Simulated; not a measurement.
# Zn2SrSb2, r2SCAN: a self-consistent calculation at fixed positions

Program: an electronic-structure code (development build), plane waves with its own PAW datasets. The cell is strained, with displaced atoms. It was generated, and needn't be a real material.

## Input

Lengths are in Å, energies in eV and positions fractional. Keys for the starting density, mixing and convergence are left out.

```yaml
crystal:
  lattice:
    - [2.209494, 3.835865, 0.150553]
    - [-2.249163, 3.858768, 0.149432]
    - [0.001922, 0.296974, 7.840221]
  atoms:
    - { symbol: Zn, position: [0.349634, 0.342406, 0.648978] }
    - { symbol: Zn, position: [0.698213, 0.683218, 0.370443] }
    - { symbol: Sr, position: [0.992772, 0.954639, 0.991303] }
    - { symbol: Sb, position: [0.346371, 0.324157, 0.267153] }
    - { symbol: Sb, position: [0.688201, 0.654485, 0.726757] }
kpoints:
  mp_grid: { grid: [5, 5, 3], shift: [0.0, 0.0, 0.5] }
magnetization:
  spin_polarized: false
scf:
  occupations: { method: fermi_dirac }
  lower_state_search: "off"
hamiltonian:
  pseudopotentials: { kind: paw }
  xc: r2scan
basis:
  ecutwfc: 500
```

## Result

- Free energy: -23207.4365 eV per cell, -4641.4873 eV per atom (its zero depends on the PAW datasets)
- Energy extrapolated to zero smearing: -23207.4336 eV per cell
- Valence electrons: 64
- k-points at the start of the run: 38
- Spin: not polarised

Electrons near each atom are the smooth valence density's integral over a sphere (radii in Å: Zn 1.40, Sr 1.40, Sb 1.40). The spheres may overlap, only waves up to 11 Å⁻¹ are summed, and the values aren't ionic charges.

| Atom | Electrons |
|---|---|
| Zn 1 | 11.20 |
| Zn 2 | 11.20 |
| Sr 3 | 8.04 |
| Sb 4 | 13.29 |
| Sb 5 | 13.35 |

Long-wave Fourier components of the smooth valence density, as its integral over the cell times exp(-iG·r), in electrons:

| h k l | d, Å | Re | Im |
|---|---|---|---|
| 0 0 1 | 7.823 | -9.29 | 1.24 |
| 0 0 2 | 3.911 | -18.4 | 0.29 |
| 0 1 0 | 3.873 | -14.3 | 1.67 |
| 1 1 0 | 3.839 | -15.7 | 4.80 |
| 1 0 0 | 3.838 | -12.8 | 2.68 |
| 1 1 1 | 3.556 | 18.9 | 3.12 |
| 0 1 1 | 3.524 | 6.88 | -2.08 |
| 1 0 1 | 3.501 | 6.42 | -1.72 |
| 0 1 -1 | 3.420 | 16.6 | 2.20 |
| 1 0 -1 | 3.393 | 16.4 | -1.76 |
| 1 1 -1 | 3.346 | 7.18 | -0.62 |
| 1 1 2 | 2.851 | 22.9 | -3.37 |
| 0 1 2 | 2.805 | 3.38 | 5.44 |
| 1 0 2 | 2.795 | 3.19 | 3.31 |

This state isn't known to be the ground state.
